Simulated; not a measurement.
# CrSr2O3, a composed functional: a self-consistent calculation at fixed positions

Program: an electronic-structure code (development build), plane waves with its own PAW datasets. The cell is a known structure type with other elements put in, at an estimated volume. It was generated, and needn't be a real material.

## Input

Lengths are in Å, energies in eV and positions fractional. Keys for the starting density, mixing and convergence are left out.

```yaml
crystal:
  lattice:
    - [0.0, 3.91901974, 0.0]
    - [3.47812836, 0.0, 0.0]
    - [1.73906418, 1.95950987, -6.31883229]
  atoms:
    - { symbol: Cr, position: [0.5, 0.0, 0.0], spin: 3.0 }
    - { symbol: Sr, position: [0.14752, 0.64752, 0.70496] }
    - { symbol: Sr, position: [0.85248, 0.35248, 0.29504] }
    - { symbol: O, position: [0.34021, 0.84021, 0.31958] }
    - { symbol: O, position: [0.65979, 0.15979, 0.68042] }
    - { symbol: O, position: [0.0, 0.0, 0.0] }
kpoints:
  mp_grid: { grid: [5, 5, 3], shift: [0, 0, 0] }
magnetization:
  spin_polarized: true
scf:
  occupations: { method: fermi_dirac }
hamiltonian:
  pseudopotentials: { kind: paw }
  xc: { preset: r2scan0, exx: 0.243 }
basis:
  ecutwfc: 500
```

## Result

- Free energy: -12203.8704 eV per cell, -2033.9784 eV per atom (its zero depends on the PAW datasets)
- Energy extrapolated to zero smearing: -12203.8704 eV per cell
- Valence electrons: 52
- k-points at the start of the run: 38
- Spin: collinear
- Total spin moment of the cell: about 4.0 μB

Electrons near each atom are the smooth valence density's integral over a sphere (radii in Å: Cr 1.40, Sr 1.40, O 0.95). The spheres may overlap, only waves up to 11 Å⁻¹ are summed, and the values aren't ionic charges. The spin moments are the program's own, from other spheres that don't overlap.

| Atom | Electrons | Spin moment, μB |
|---|---|---|
| Cr 1 | 13.77 | 2.88 |
| Sr 2 | 8.15 | 0.01 |
| Sr 3 | 8.15 | 0.01 |
| O 4 | 5.73 | 0.02 |
| O 5 | 5.73 | 0.02 |
| O 6 | 5.83 | 0.04 |

Long-wave Fourier components of the smooth valence density, as its integral over the cell times exp(-iG·r), in electrons:

| h k l | d, Å | Re | Im |
|---|---|---|---|
| 0 0 1 | 6.319 | 8.81 | 0.00 |
| 1 0 0 | 3.743 | -3.88 | 0.00 |
| 1 0 1 | 3.743 | -3.88 | 0.00 |
| 0 1 0 | 3.353 | 13.9 | 0.00 |
| 0 1 1 | 3.353 | 13.9 | 0.00 |
| 0 0 2 | 3.159 | -0.20 | 0.00 |
| 1 0 2 | 2.869 | -3.96 | 0.00 |
| 1 0 -1 | 2.869 | -3.96 | 0.00 |
| 0 1 2 | 2.682 | 12.1 | 0.00 |
| 0 1 -1 | 2.682 | 12.1 | 0.00 |
| 1 1 1 | 2.601 | -20.4 | 0.00 |
| 1 -1 0 | 2.601 | -20.4 | 0.00 |
| 1 1 0 | 2.405 | 1.02 | 0.00 |
| 1 1 2 | 2.405 | 1.02 | 0.00 |

This state isn't known to be the ground state. A hybrid can settle in a wrong state on a partly filled d or f shell, so these values are doubtful.
